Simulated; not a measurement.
# SnSe4Cu2Zn, a composed functional: a self-consistent calculation at fixed positions

Program: an electronic-structure code (development build), plane waves with its own PAW datasets. The cell is strained, with displaced atoms. It was generated, and needn't be a real material.

## Input

Lengths are in Å, energies in eV and positions fractional. Keys for the starting density, mixing and convergence are left out.

```yaml
crystal:
  lattice:
    - [0.046592, 5.781143, 5.0e-05]
    - [5.558307, 0.046592, 0.086817]
    - [2.715927, 2.913818, -5.720868]
  atoms:
    - { symbol: Sn, position: [0.541294, 0.560138, 0.989539] }
    - { symbol: Se, position: [0.633508, 0.636207, 0.27384] }
    - { symbol: Se, position: [0.413018, 0.866102, 0.684908] }
    - { symbol: Se, position: [0.081512, 0.077723, 0.313777] }
    - { symbol: Se, position: [0.941236, 0.471141, 0.656435] }
    - { symbol: Cu, position: [0.730405, 0.284085, 0.513935] }
    - { symbol: Cu, position: [0.269027, 0.760346, 0.484353] }
    - { symbol: Zn, position: [0.049405, 0.036416, 0.984985] }
kpoints:
  mp_grid: { grid: [4, 4, 3], shift: [0.5, 0.0, 0.5] }
magnetization:
  spin_polarized: false
scf:
  occupations: { method: fermi_dirac, width: 0.023 }
  lower_state_search: "off"
hamiltonian:
  pseudopotentials: { kind: paw }
  xc:
    exchange: { pbe: { weight: 1.0, kappa: 1.062, mu: 0.2446 } }
    correlation: { pbe: { weight: 1.0, beta: 0.067 } }
basis:
  ecutwfc: 420
```

## Result

- Free energy: -44601.3523 eV per cell, -5575.1690 eV per atom (its zero depends on the PAW datasets)
- Energy extrapolated to zero smearing: -44601.3514 eV per cell
- Valence electrons: 128
- k-points at the start of the run: 24
- Spin: not polarised

Electrons near each atom are the smooth valence density's integral over a sphere (radii in Å: Sn 1.40, Se 1.40, Cu 1.40, Zn 1.40). The spheres may overlap, only waves up to 11 Å⁻¹ are summed, and the values aren't ionic charges.

| Atom | Electrons |
|---|---|
| Sn 1 | 12.24 |
| Se 2 | 15.27 |
| Se 3 | 15.25 |
| Se 4 | 15.08 |
| Se 5 | 15.33 |
| Cu 6 | 18.69 |
| Cu 7 | 19.44 |
| Zn 8 | 10.97 |

Long-wave Fourier components of the smooth valence density, as its integral over the cell times exp(-iG·r), in electrons:

| h k l | d, Å | Re | Im |
|---|---|---|---|
| 0 0 1 | 5.762 | -33.8 | -0.69 |
| 1 0 1 | 5.168 | 0.70 | -0.96 |
| 1 0 0 | 5.166 | -1.17 | 0.98 |
| 0 1 0 | 5.066 | -4.04 | 13.7 |
| 0 1 1 | 4.946 | 2.75 | -5.57 |
| 1 1 1 | 4.039 | -15.9 | -6.39 |
| 1 -1 0 | 3.973 | -11.3 | -2.87 |
| 1 1 0 | 3.342 | 37.6 | -52.8 |
| 1 -1 1 | 3.305 | 50.4 | -35.6 |
| 1 1 2 | 3.274 | 44.3 | 31.4 |
| 1 -1 -1 | 3.238 | 51.5 | 43.9 |
| 0 1 -1 | 3.206 | 2.90 | 3.84 |
| 1 0 2 | 3.200 | 6.01 | 0.49 |
| 1 0 -1 | 3.199 | -3.66 | 1.91 |

This state isn't known to be the ground state.
